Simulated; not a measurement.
# Si2O6V2, a composed functional: a self-consistent calculation at fixed positions

Program: an electronic-structure code (development build), plane waves with its own PAW datasets. The cell is a known structure type with other elements put in, then strained and with its atoms displaced. It was generated, and needn't be a real material.

## Input

Lengths are in Å, energies in eV and positions fractional. Keys for the starting density, mixing and convergence are left out.

```yaml
crystal:
  lattice:
    - [2.457437, 4.28349, -0.052565]
    - [-2.422418, 4.263271, -0.038534]
    - [-0.026319, -2.903821, 5.208029]
  atoms:
    - { symbol: Si, position: [0.24133, 0.260896, 0.752588] }
    - { symbol: Si, position: [0.752462, 0.745838, 0.248911] }
    - { symbol: O, position: [0.946971, 0.260703, 0.754129] }
    - { symbol: O, position: [0.546593, 0.950197, 0.751514] }
    - { symbol: O, position: [0.25388, 0.55115, 0.74685] }
    - { symbol: O, position: [0.055694, 0.750712, 0.249669] }
    - { symbol: O, position: [0.454929, 0.041767, 0.254582] }
    - { symbol: O, position: [0.751016, 0.447286, 0.24627] }
    - { symbol: V, position: [0.005984, 0.992384, 0.003713] }
    - { symbol: V, position: [0.495629, 0.503556, 0.494774] }
kpoints:
  mp_grid: { grid: [5, 5, 4], shift: [0.5, 0.0, 0.0] }
magnetization:
  spin_polarized: false
scf:
  occupations: { method: fermi_dirac }
  lower_state_search: "off"
hamiltonian:
  pseudopotentials: { kind: paw }
  xc:
    exchange: { pbe: { weight: 1.0, kappa: 0.655, mu: 0.1264 } }
    correlation: pbe
basis:
  ecutwfc: 420
```

## Result

- Free energy: -10358.5890 eV per cell, -1035.8589 eV per atom (its zero depends on the PAW datasets)
- Energy extrapolated to zero smearing: -10358.3073 eV per cell
- Valence electrons: 70
- k-points at the start of the run: 51
- Spin: not polarised

Electrons near each atom are the smooth valence density's integral over a sphere (radii in Å: Si 1.40, O 0.95, V 1.40). The spheres may overlap, only waves up to 11 Å⁻¹ are summed, and the values aren't ionic charges.

| Atom | Electrons |
|---|---|
| Si 1 | 8.41 |
| Si 2 | 8.50 |
| O 3 | 5.92 |
| O 4 | 5.89 |
| O 5 | 5.91 |
| O 6 | 5.89 |
| O 7 | 5.94 |
| O 8 | 5.92 |
| V 9 | 12.20 |
| V 10 | 12.21 |

Long-wave Fourier components of the smooth valence density, as its integral over the cell times exp(-iG·r), in electrons:

| h k l | d, Å | Re | Im |
|---|---|---|---|
| 0 0 1 | 5.177 | 0.13 | -0.59 |
| 1 1 -1 | 4.142 | 0.09 | 0.62 |
| 1 0 0 | 4.085 | -0.15 | -0.68 |
| 0 1 0 | 4.069 | -0.39 | 0.91 |
| 1 0 -1 | 3.754 | 12.3 | 0.15 |
| 0 1 -1 | 3.719 | 11.8 | 0.52 |
| 1 1 0 | 3.710 | 12.2 | -0.24 |
| 1 1 -2 | 2.904 | 21.2 | 0.74 |
| 0 1 1 | 2.850 | 21.2 | -0.27 |
| 1 0 1 | 2.845 | 21.3 | 0.21 |
| 0 0 2 | 2.588 | -10.7 | 0.31 |
| 1 0 -2 | 2.527 | 0.16 | 0.48 |
| 0 1 -2 | 2.509 | -0.06 | 0.59 |
| 1 1 1 | 2.487 | 0.13 | -0.86 |

This state isn't known to be the ground state.
